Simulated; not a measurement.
# PbBSc3Sn, a composed functional: a self-consistent calculation at fixed positions

Program: an electronic-structure code (development build), plane waves with its own PAW datasets. The cell is a crystal's, with a point defect. It was generated, and needn't be a real material.

## Input

Lengths are in Å, energies in eV and positions fractional. Keys for the starting density, mixing and convergence are left out.

```yaml
crystal:
  lattice:
    - [5.184636, -0.101397, 0.067694]
    - [-0.101397, 5.164063, 0.000223]
    - [0.067694, 0.000223, 5.171873]
  atoms:
    - { symbol: Pb, position: [0.994038, 0.009244, 0.991912] }
    - { symbol: B, position: [0.506583, 0.496659, 0.502235] }
    - { symbol: Sc, position: [0.001442, 0.49619, 0.493319] }
    - { symbol: Sc, position: [0.497705, 0.005284, 0.512076] }
    - { symbol: Sc, position: [0.506657, 0.50404, 0.999369] }
    - { symbol: Sn, position: [0.506285, 0.961615, 0.98683] }
kpoints:
  mp_grid: { grid: [2, 2, 2], shift: [0, 0, 0] }
magnetization:
  spin_polarized: false
scf:
  occupations: { method: fermi_dirac }
hamiltonian:
  pseudopotentials: { kind: paw }
  xc: { exchange: pbesol, correlation: pbesol, exx: { coeff: 0.405 } }
basis:
  ecutwfc: 420
```

## Result

The hybrid ran on the mesh above. Its free energy and density were then corrected to a 4×4×4 mesh, by adding the change that a PBEsol run showed between the two meshes.

- Free energy: -24335.5321 eV per cell, -4055.9220 eV per atom (its zero depends on the PAW datasets)
- Valence electrons: 64
- k-points at the start of the run: 8
- Spin: not polarised

Electrons near each atom are the smooth valence density's integral over a sphere (radii in Å: Pb 1.40, B 1.15, Sc 1.40, Sn 1.40). The spheres may overlap, only waves up to 11 Å⁻¹ are summed, and the values aren't ionic charges.

| Atom | Electrons |
|---|---|
| Pb 1 | 12.22 |
| B 2 | 2.53 |
| Sc 3 | 9.11 |
| Sc 4 | 9.59 |
| Sc 5 | 9.64 |
| Sn 6 | 13.00 |

Long-wave Fourier components of the smooth valence density, as its integral over the cell times exp(-iG·r), in electrons:

| h k l | d, Å | Re | Im |
|---|---|---|---|
| 1 0 0 | 5.180 | -11.9 | 1.13 |
| 0 0 1 | 5.170 | 11.4 | 1.89 |
| 0 1 0 | 5.161 | 11.0 | 1.74 |
| 1 -1 0 | 3.730 | -5.49 | 3.21 |
| 1 0 1 | 3.708 | -5.86 | -0.16 |
| 0 1 1 | 3.654 | 12.7 | 4.43 |
| 0 1 -1 | 3.651 | 13.0 | 0.39 |
| 1 0 -1 | 3.613 | -5.70 | 2.33 |
| 1 1 0 | 3.587 | -5.55 | -2.60 |
| 1 -1 1 | 3.051 | 16.8 | 2.66 |
| 1 -1 -1 | 2.999 | 16.9 | 3.53 |
| 1 1 1 | 2.973 | 16.6 | -2.67 |
| 1 1 -1 | 2.922 | 16.1 | -1.71 |
| 2 0 0 | 2.590 | 31.0 | -0.59 |

This state isn't known to be the ground state.
